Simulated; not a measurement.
# B6Cr2Th, r2SCAN: a self-consistent calculation at fixed positions

Program: an electronic-structure code (development build), plane waves with its own PAW datasets. The cell matches entry 1511595 of the Crystallography Open Database, at 0.987 times its volume per atom.

## Input

Lengths are in Å, energies in eV and positions fractional. Keys for the starting density, mixing and convergence are left out.

```yaml
crystal:
  lattice:
    - [-1.572363, 3.281648, 4.164422]
    - [3.144726, 0.0, 0.0]
    - [1.572363, 3.281648, -4.164422]
  atoms:
    - { symbol: B, position: [0.5396, 0.3031, 0.9334] }
    - { symbol: B, position: [0.0666, 0.3031, 0.4604] }
    - { symbol: B, position: [0.4604, 0.6969, 0.0666] }
    - { symbol: B, position: [0.9334, 0.6969, 0.5396] }
    - { symbol: Cr, position: [0.3459, 0.8459, 0.6541] }
    - { symbol: Cr, position: [0.6541, 0.1541, 0.3459] }
    - { symbol: Th, position: [0.0, 0.0, 0.0] }
    - { symbol: B, position: [0.6423, 0.5, 0.6423] }
    - { symbol: B, position: [0.3577, 0.5, 0.3577] }
kpoints:
  mp_grid: { grid: [4, 6, 4], shift: [0.5, 0.5, 0.5] }
magnetization:
  spin_polarized: false
scf:
  occupations: { method: gaussian, width: 0.0178 }
  lower_state_search: "off"
hamiltonian:
  pseudopotentials: { kind: paw }
  xc: r2scan
basis:
  ecutwfc: 500
```

## Result

- Free energy: -20954.3055 eV per cell, -2328.2562 eV per atom (its zero depends on the PAW datasets)
- Energy extrapolated to zero smearing: -20954.3053 eV per cell
- Valence electrons: 58
- k-points at the start of the run: 30
- Spin: not polarised

Electrons near each atom are the smooth valence density's integral over a sphere (radii in Å: B 1.15, Cr 1.40, Th 1.40). The spheres may overlap, only waves up to 11 Å⁻¹ are summed, and the values aren't ionic charges.

| Atom | Electrons |
|---|---|
| B 1 | 3.35 |
| B 2 | 3.35 |
| B 3 | 3.35 |
| B 4 | 3.35 |
| Cr 5 | 14.29 |
| Cr 6 | 14.29 |
| Th 7 | 8.74 |
| B 8 | 3.40 |
| B 9 | 3.40 |

Long-wave Fourier components of the smooth valence density, as its integral over the cell times exp(-iG·r), in electrons:

| h k l | d, Å | Re | Im |
|---|---|---|---|
| 0 0 1 | 5.155 | -8.85 | 0.00 |
| 1 0 0 | 5.155 | -8.85 | 0.00 |
| 1 0 -1 | 4.164 | -3.87 | 0.00 |
| 1 0 1 | 3.282 | 17.5 | 0.00 |
| 0 1 0 | 2.942 | 9.57 | 0.00 |
| 1 -1 -1 | 2.942 | 9.57 | 0.00 |
| 0 1 1 | 2.836 | -12.8 | 0.00 |
| 1 -1 0 | 2.836 | -12.8 | 0.00 |
| 0 0 2 | 2.578 | -0.56 | 0.00 |
| 2 0 0 | 2.578 | -0.56 | 0.00 |
| 1 0 -2 | 2.557 | 17.6 | 0.00 |
| 2 0 -1 | 2.557 | 17.6 | 0.00 |
| 0 1 -1 | 2.344 | 8.36 | 0.00 |
| 1 1 0 | 2.344 | 8.36 | 0.00 |

This state isn't known to be the ground state.
